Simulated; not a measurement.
# MgN2Be2, PBE: a self-consistent calculation at fixed positions

Program: an electronic-structure code (development build), plane waves with its own PAW datasets. The cell matches entry 1535035 of the Crystallography Open Database, at 1.040 times its volume per atom.

## Input

Lengths are in Å, energies in eV and positions fractional. Keys for the starting density, mixing and convergence are left out.

```yaml
crystal:
  lattice:
    - [1.49699, 2.592859, 0.0]
    - [-1.49699, 2.592859, 0.0]
    - [0.0, 0.0, 5.154595]
  atoms:
    - { symbol: Mg, position: [0.0, 0.0, 0.0] }
    - { symbol: "N", position: [0.33333, 0.33334, 0.2759] }
    - { symbol: "N", position: [0.66667, 0.66666, 0.7241] }
    - { symbol: Be, position: [0.33333, 0.33334, 0.622] }
    - { symbol: Be, position: [0.66667, 0.66666, 0.378] }
kpoints:
  mp_grid: { grid: [7, 7, 4], shift: [0.0, 0.0, 0.0] }
magnetization:
  spin_polarized: false
scf:
  occupations: { method: fermi_dirac }
  lower_state_search: "off"
hamiltonian:
  pseudopotentials: { kind: paw }
  xc: pbe
basis:
  ecutwfc: 420
```

## Result

- Free energy: -2882.4430 eV per cell, -576.4886 eV per atom (its zero depends on the PAW datasets)
- Energy extrapolated to zero smearing: -2882.4430 eV per cell
- Valence electrons: 24
- k-points at the start of the run: 28
- Spin: not polarised

Electrons near each atom are the smooth valence density's integral over a sphere (radii in Å: Mg 1.40, N 1.02, Be 1.31). The spheres may overlap, only waves up to 11 Å⁻¹ are summed, and the values aren't ionic charges.

| Atom | Electrons |
|---|---|
| Mg 1 | 9.51 |
| N 2 | 5.08 |
| N 3 | 5.08 |
| Be 4 | 3.38 |
| Be 5 | 3.38 |

Long-wave Fourier components of the smooth valence density, as the integral over the cell of the density times exp(-iG·r), in electrons:

| h k l | d, Å | Re | Im |
|---|---|---|---|
| 0 0 1 | 5.155 | 5.27 | 0.00 |
| 0 1 0 | 2.593 | 3.18 | 0.00 |
| 1 0 0 | 2.593 | 3.18 | 0.00 |
| 1 1 0 | 2.593 | 3.18 | 0.00 |
| 0 0 2 | 2.577 | 0.82 | 0.00 |
| 0 1 1 | 2.316 | 2.61 | 0.00 |
| 0 1 -1 | 2.316 | 11.2 | 0.00 |
| 1 0 1 | 2.316 | 2.61 | 0.00 |
| 1 0 -1 | 2.316 | 11.2 | 0.00 |
| 1 1 1 | 2.316 | 11.2 | 0.00 |
| 1 1 -1 | 2.316 | 2.61 | 0.00 |
| 0 1 2 | 1.828 | 7.95 | 0.00 |
| 0 1 -2 | 1.828 | 6.15 | 0.00 |
| 1 0 2 | 1.828 | 7.95 | 0.00 |

This state isn't known to be the ground state.
